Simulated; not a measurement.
# Cl4Nb2Se4, PBE: a self-consistent calculation at fixed positions

Program: an electronic-structure code (development build), plane waves with its own PAW datasets. The cell is a known structure type with other elements put in, at an estimated volume. It was generated, and needn't be a real material.

## Input

Lengths are in Å, energies in eV and positions fractional. Keys for the starting density, mixing and convergence are left out.

```yaml
crystal:
  lattice:
    - [6.411306, 0.0, 0.0]
    - [3.205653, -5.663253, 0.0]
    - [2.45617, 0.0, -6.378566]
  atoms:
    - { symbol: Cl, position: [0.4291, 0.5846, 0.2347] }
    - { symbol: Cl, position: [0.9863, 0.5846, 0.7653] }
    - { symbol: Cl, position: [0.5709, 0.4154, 0.7653] }
    - { symbol: Cl, position: [0.0137, 0.4154, 0.2347] }
    - { symbol: Nb, position: [0.1295, 0.741, 0.0] }
    - { symbol: Nb, position: [0.8705, 0.259, 0.0] }
    - { symbol: Se, position: [0.8532, 0.0, 0.3242] }
    - { symbol: Se, position: [0.1468, 0.0, 0.6758] }
    - { symbol: Se, position: [0.6559, 0.0, 0.1477] }
    - { symbol: Se, position: [0.3441, 0.0, 0.8523] }
kpoints:
  mp_grid: { grid: [4, 3, 3], shift: [0.0, 0.5, 0.0] }
magnetization:
  spin_polarized: false
scf:
  occupations: { method: cold, width: 0.0924 }
  lower_state_search: "off"
hamiltonian:
  pseudopotentials: { kind: paw }
  xc: pbe
basis:
  ecutwfc: 420
```

## Result

- Free energy: -35306.4559 eV per cell, -3530.6456 eV per atom (its zero depends on the PAW datasets)
- Energy extrapolated to zero smearing: -35306.4559 eV per cell
- Valence electrons: 118
- k-points at the start of the run: 19
- Spin: not polarised

Electrons near each atom are the smooth valence density's integral over a sphere (radii in Å: Cl 1.28, Nb 1.40, Se 1.40). The spheres may overlap, only waves up to 11 Å⁻¹ are summed, and the values aren't ionic charges.

| Atom | Electrons |
|---|---|
| Cl 1 | 6.21 |
| Cl 2 | 6.21 |
| Cl 3 | 6.21 |
| Cl 4 | 6.21 |
| Nb 5 | 11.45 |
| Nb 6 | 11.45 |
| Se 7 | 15.52 |
| Se 8 | 15.52 |
| Se 9 | 15.53 |
| Se 10 | 15.53 |

Long-wave Fourier components of the smooth valence density, as the integral over the cell of the density times exp(-iG·r), in electrons:

| h k l | d, Å | Re | Im |
|---|---|---|---|
| 0 0 1 | 6.379 | 28.5 | 0.00 |
| 0 1 0 | 5.663 | 35.2 | 0.00 |
| 1 0 0 | 5.290 | 16.4 | 0.00 |
| 1 1 0 | 5.290 | 16.4 | 0.00 |
| 1 0 1 | 4.910 | 29.1 | 0.00 |
| 1 1 1 | 4.910 | 29.1 | 0.00 |
| 0 1 1 | 4.235 | 1.51 | 0.00 |
| 0 1 -1 | 4.235 | 1.51 | 0.00 |
| 1 0 -1 | 3.555 | -31.8 | 0.00 |
| 1 1 -1 | 3.555 | -31.8 | 0.00 |
| 1 0 2 | 3.221 | 7.68 | 0.00 |
| 1 1 2 | 3.221 | 7.68 | 0.00 |
| 1 2 0 | 3.193 | -11.5 | 0.00 |
| 1 -1 0 | 3.193 | -11.5 | 0.00 |

This state isn't known to be the ground state.
